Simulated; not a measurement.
# Sb2Cl6K2, PBE: a self-consistent calculation at fixed positions

Program: an electronic-structure code (development build), plane waves with its own PAW datasets. The cell is a known structure type with other elements put in, at an estimated volume. It was generated, and needn't be a real material.

## Input

Lengths are in Å, energies in eV and positions fractional. Keys for the starting density, mixing and convergence are left out.

```yaml
crystal:
  lattice:
    - [8.174064, 0.0, 0.0]
    - [0.0, 7.102677, 0.0]
    - [-1.669758, 0.0, 5.695373]
  atoms:
    - { symbol: Sb, position: [0.1205, 0.25, 0.0738] }
    - { symbol: Sb, position: [0.8795, 0.75, 0.9262] }
    - { symbol: Cl, position: [0.1256, 0.25, 0.6761] }
    - { symbol: Cl, position: [0.8744, 0.75, 0.3239] }
    - { symbol: Cl, position: [0.3233, 0.0062, 0.1878] }
    - { symbol: Cl, position: [0.6767, 0.5062, 0.8122] }
    - { symbol: Cl, position: [0.6767, 0.9938, 0.8122] }
    - { symbol: Cl, position: [0.3233, 0.4938, 0.1878] }
    - { symbol: K, position: [0.7057, 0.25, 0.3257] }
    - { symbol: K, position: [0.2943, 0.75, 0.6743] }
kpoints:
  mp_grid: { grid: [3, 3, 3], shift: [0.0, 0.0, 0.0] }
magnetization:
  spin_polarized: false
scf:
  occupations: { method: fermi_dirac }
  lower_state_search: "off"
hamiltonian:
  pseudopotentials: { kind: paw }
  xc: pbe
basis:
  ecutwfc: 420
```

## Result

- Free energy: -22530.6251 eV per cell, -2253.0625 eV per atom (its zero depends on the PAW datasets)
- Energy extrapolated to zero smearing: -22530.5197 eV per cell
- Valence electrons: 90
- k-points at the start of the run: 10
- Spin: not polarised

Electrons near each atom are the smooth valence density's integral over a sphere (radii in Å: Sb 1.40, Cl 1.28, K 1.40). The spheres may overlap, only waves up to 11 Å⁻¹ are summed, and the values aren't ionic charges.

| Atom | Electrons |
|---|---|
| Sb 1 | 13.13 |
| Sb 2 | 13.13 |
| Cl 3 | 6.24 |
| Cl 4 | 6.24 |
| Cl 5 | 6.26 |
| Cl 6 | 6.26 |
| Cl 7 | 6.26 |
| Cl 8 | 6.26 |
| K 9 | 7.78 |
| K 10 | 7.78 |

Long-wave Fourier components of the smooth valence density, as its integral over the cell times exp(-iG·r), in electrons:

| h k l | d, Å | Re | Im |
|---|---|---|---|
| 1 0 0 | 7.844 | 13.0 | 0.00 |
| 0 0 1 | 5.695 | 19.4 | 0.00 |
| 1 0 -1 | 5.385 | 17.4 | 0.00 |
| 1 1 0 | 5.265 | -11.9 | 0.00 |
| 1 -1 0 | 5.265 | 11.9 | 0.00 |
| 0 1 1 | 4.443 | -13.2 | 0.00 |
| 0 1 -1 | 4.443 | 13.2 | 0.00 |
| 1 1 -1 | 4.291 | -18.8 | 0.00 |
| 1 -1 -1 | 4.291 | 18.8 | 0.00 |
| 1 0 1 | 4.093 | 3.56 | 0.00 |
| 2 0 0 | 3.922 | -20.3 | 0.00 |
| 2 0 -1 | 3.762 | -4.87 | 0.00 |
| 0 2 0 | 3.551 | -22.4 | 0.00 |
| 1 1 1 | 3.547 | -12.6 | 0.00 |

This state isn't known to be the ground state.
